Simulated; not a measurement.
# Mn6Ge6Zr, BLYP: a self-consistent calculation at fixed positions

Program: an electronic-structure code (development build), plane waves with its own PAW datasets. The cell is strained, with displaced atoms. It was generated, and needn't be a real material.

## Input

Lengths are in Å, energies in eV and positions fractional. Keys for the starting density, mixing and convergence are left out.

```yaml
crystal:
  lattice:
    - [2.622285, 4.563391, -0.041367]
    - [-2.702886, 4.609926, -0.016682]
    - [-0.038904, -0.05282, 8.482108]
  atoms:
    - { symbol: Mn, position: [0.485803, 0.495985, 0.236803] }
    - { symbol: Mn, position: [0.507764, 0.97054, 0.258772] }
    - { symbol: Mn, position: [0.024961, 0.490165, 0.256225] }
    - { symbol: Mn, position: [0.000223, 0.498279, 0.751615] }
    - { symbol: Mn, position: [0.516355, 0.99901, 0.732067] }
    - { symbol: Mn, position: [0.510308, 0.486403, 0.741269] }
    - { symbol: Ge, position: [0.356899, 0.355033, 0.513743] }
    - { symbol: Ge, position: [0.664214, 0.655522, 0.492314] }
    - { symbol: Zr, position: [0.992506, 0.990525, 0.501493] }
    - { symbol: Ge, position: [1.3e-05, 0.990717, 0.161627] }
    - { symbol: Ge, position: [0.006942, 0.987222, 0.831026] }
    - { symbol: Ge, position: [0.286583, 0.362743, 0.99422] }
    - { symbol: Ge, position: [0.672764, 0.662261, 0.010257] }
kpoints:
  mp_grid: { grid: [4, 4, 2], shift: [0.5, 0.5, 0.0] }
magnetization:
  spin_polarized: false
scf:
  occupations: { method: fermi_dirac, width: 0.0179 }
  lower_state_search: "off"
hamiltonian:
  pseudopotentials: { kind: paw }
  xc: blyp
basis:
  ecutwfc: 420
```

## Result

- Free energy: -53462.3641 eV per cell, -4112.4895 eV per atom (its zero depends on the PAW datasets)
- Energy extrapolated to zero smearing: -53462.3465 eV per cell
- Valence electrons: 186
- k-points at the start of the run: 16
- Spin: not polarised

Electrons near each atom are the smooth valence density's integral over a sphere (radii in Å: Mn 1.40, Ge 1.40, Zr 1.40). The spheres may overlap, only waves up to 11 Å⁻¹ are summed, and the values aren't ionic charges.

| Atom | Electrons |
|---|---|
| Mn 1 | 14.67 |
| Mn 2 | 14.54 |
| Mn 3 | 14.66 |
| Mn 4 | 14.65 |
| Mn 5 | 14.56 |
| Mn 6 | 14.67 |
| Ge 7 | 13.26 |
| Ge 8 | 13.19 |
| Zr 9 | 9.90 |
| Ge 10 | 12.91 |
| Ge 11 | 12.95 |
| Ge 12 | 13.02 |
| Ge 13 | 12.95 |

Long-wave Fourier components of the smooth valence density, as the integral over the cell of the density times exp(-iG·r), in electrons:

| h k l | d, Å | Re | Im |
|---|---|---|---|
| 0 0 1 | 8.481 | 0.24 | 0.51 |
| 0 1 0 | 4.640 | -21.1 | 3.77 |
| 1 1 0 | 4.586 | -13.9 | 4.48 |
| 1 0 0 | 4.570 | -14.9 | -0.64 |
| 0 0 2 | 4.241 | -31.2 | -5.77 |
| 0 1 1 | 4.074 | 5.65 | 1.07 |
| 0 1 -1 | 4.068 | -2.74 | 0.51 |
| 1 1 -1 | 4.056 | 4.00 | -2.12 |
| 1 0 -1 | 4.047 | 11.5 | -3.19 |
| 1 1 1 | 4.013 | -1.21 | -1.08 |
| 1 0 1 | 3.999 | 8.09 | -2.22 |
| 1 1 -2 | 3.133 | -1.27 | 1.52 |
| 0 1 2 | 3.133 | -5.82 | 1.73 |
| 1 0 -2 | 3.131 | -0.81 | -4.91 |

This state isn't known to be the ground state. Spin polarisation was switched off, and a magnetic state may lie much lower.
